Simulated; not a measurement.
# Gd, r2SCAN: a self-consistent calculation at fixed positions

Program: an electronic-structure code (development build), plane waves with its own PAW datasets. The system is an isolated atom, molecule or cluster in a periodic box.

## Input

Lengths are in Å, energies in eV and positions fractional. Keys for the starting density, mixing and convergence are left out.

```yaml
crystal:
  lattice:
    - [8.073259, 0.0, 0.0]
    - [0.0, 8.543925, 0.0]
    - [0.0, 0.0, 8.246312]
  atoms:
    - { symbol: Gd, position: [0.5, 0.5, 0.5], spin: 6.0 }
kpoints:
  mp_grid: { grid: [1, 1, 1], shift: [0.0, 0.0, 0.0] }
magnetization:
  spin_polarized: true
scf:
  occupations: { method: gaussian, width: 0.019 }
hamiltonian:
  pseudopotentials: { kind: paw }
  xc: r2scan
basis:
  ecutwfc: 500
```

## Result

- Free energy: -9342.4522 eV per cell, -9342.4522 eV per atom (its zero depends on the PAW datasets)
- Energy extrapolated to zero smearing: -9342.4522 eV per cell
- Valence electrons: 18
- k-points at the start of the run: 1
- Spin: collinear
- Total spin moment of the cell: about 8.0 μB

Electrons near each atom are the smooth valence density's integral over a sphere (radii in Å: Gd 1.40). The spheres may overlap, only waves up to 11 Å⁻¹ are summed, and the values aren't ionic charges. The spin moments are the program's own, from other spheres that don't overlap.

| Atom | Electrons | Spin moment, μB |
|---|---|---|
| Gd 1 | 15.55 | 8.02 |

Long-wave Fourier components of the smooth valence density, as its integral over the cell times exp(-iG·r), in electrons:

| h k l | d, Å | Re | Im |
|---|---|---|---|
| 0 1 0 | 8.544 | -16.3 | 0.00 |
| 0 0 1 | 8.246 | -16.2 | 0.00 |
| 1 0 0 | 8.073 | -16.1 | 0.00 |
| 0 1 1 | 5.933 | 14.9 | 0.00 |
| 0 1 -1 | 5.933 | 14.9 | 0.00 |
| 1 1 0 | 5.868 | 14.9 | 0.00 |
| 1 -1 0 | 5.868 | 14.9 | 0.00 |
| 1 0 1 | 5.769 | 14.7 | 0.00 |
| 1 0 -1 | 5.769 | 14.7 | 0.00 |
| 1 1 1 | 4.781 | -13.7 | 0.00 |
| 1 1 -1 | 4.781 | -13.7 | 0.00 |
| 1 -1 1 | 4.781 | -13.7 | 0.00 |
| 1 -1 -1 | 4.781 | -13.7 | 0.00 |
| 0 2 0 | 4.272 | 13.2 | 0.00 |

This state isn't known to be the ground state.
